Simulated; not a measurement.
# CdK, PBE: a self-consistent calculation at fixed positions

Program: an electronic-structure code (development build), plane waves with its own PAW datasets. The cell is a known structure type with other elements put in, at an estimated volume. It was generated, and needn't be a real material.

## Input

Lengths are in Å, energies in eV and positions fractional. Keys for the starting density, mixing and convergence are left out.

```yaml
crystal:
  lattice:
    - [0.0, 3.336337, 3.336337]
    - [3.336337, 0.0, 3.336337]
    - [3.336337, 3.336337, 0.0]
  atoms:
    - { symbol: Cd, position: [0.0, 0.0, 0.0] }
    - { symbol: K, position: [0.25, 0.25, 0.25] }
kpoints:
  mp_grid: { grid: [5, 5, 5], shift: [0.0, 0.0, 0.0] }
magnetization:
  spin_polarized: false
scf:
  occupations: { method: fermi_dirac }
  lower_state_search: "off"
hamiltonian:
  pseudopotentials: { kind: paw }
  xc: pbe
basis:
  ecutwfc: 420
```

## Result

- Free energy: -9790.7090 eV per cell, -4895.3545 eV per atom (its zero depends on the PAW datasets)
- Energy extrapolated to zero smearing: -9790.6769 eV per cell
- Valence electrons: 29
- k-points at the start of the run: 10
- Spin: not polarised

Electrons near each atom are the smooth valence density's integral over a sphere (radii in Å: Cd 1.40, K 1.40). The spheres may overlap, only waves up to 11 Å⁻¹ are summed, and the values aren't ionic charges.

| Atom | Electrons |
|---|---|
| Cd 1 | 18.77 |
| K 2 | 7.96 |

Long-wave Fourier components of the smooth valence density, as its integral over the cell times exp(-iG·r), in electrons:

| h k l | d, Å | Re | Im |
|---|---|---|---|
| 0 1 0 | 3.853 | 15.5 | -5.99 |
| 1 0 0 | 3.853 | 15.5 | -5.99 |
| 0 0 1 | 3.853 | 15.5 | -5.99 |
| 1 1 1 | 3.853 | 15.5 | 5.99 |
| 0 1 1 | 3.336 | 8.86 | 0.00 |
| 1 0 1 | 3.336 | 8.86 | 0.00 |
| 1 1 0 | 3.336 | 8.86 | 0.00 |
| 0 1 -1 | 2.359 | 15.0 | 0.00 |
| 1 0 -1 | 2.359 | 15.0 | 0.00 |
| 1 2 1 | 2.359 | 15.0 | 0.00 |
| 1 -1 0 | 2.359 | 15.0 | 0.00 |
| 2 1 1 | 2.359 | 15.0 | 0.00 |
| 1 1 2 | 2.359 | 15.0 | 0.00 |
| 0 2 1 | 2.012 | 9.30 | 2.99 |

This state isn't known to be the ground state.
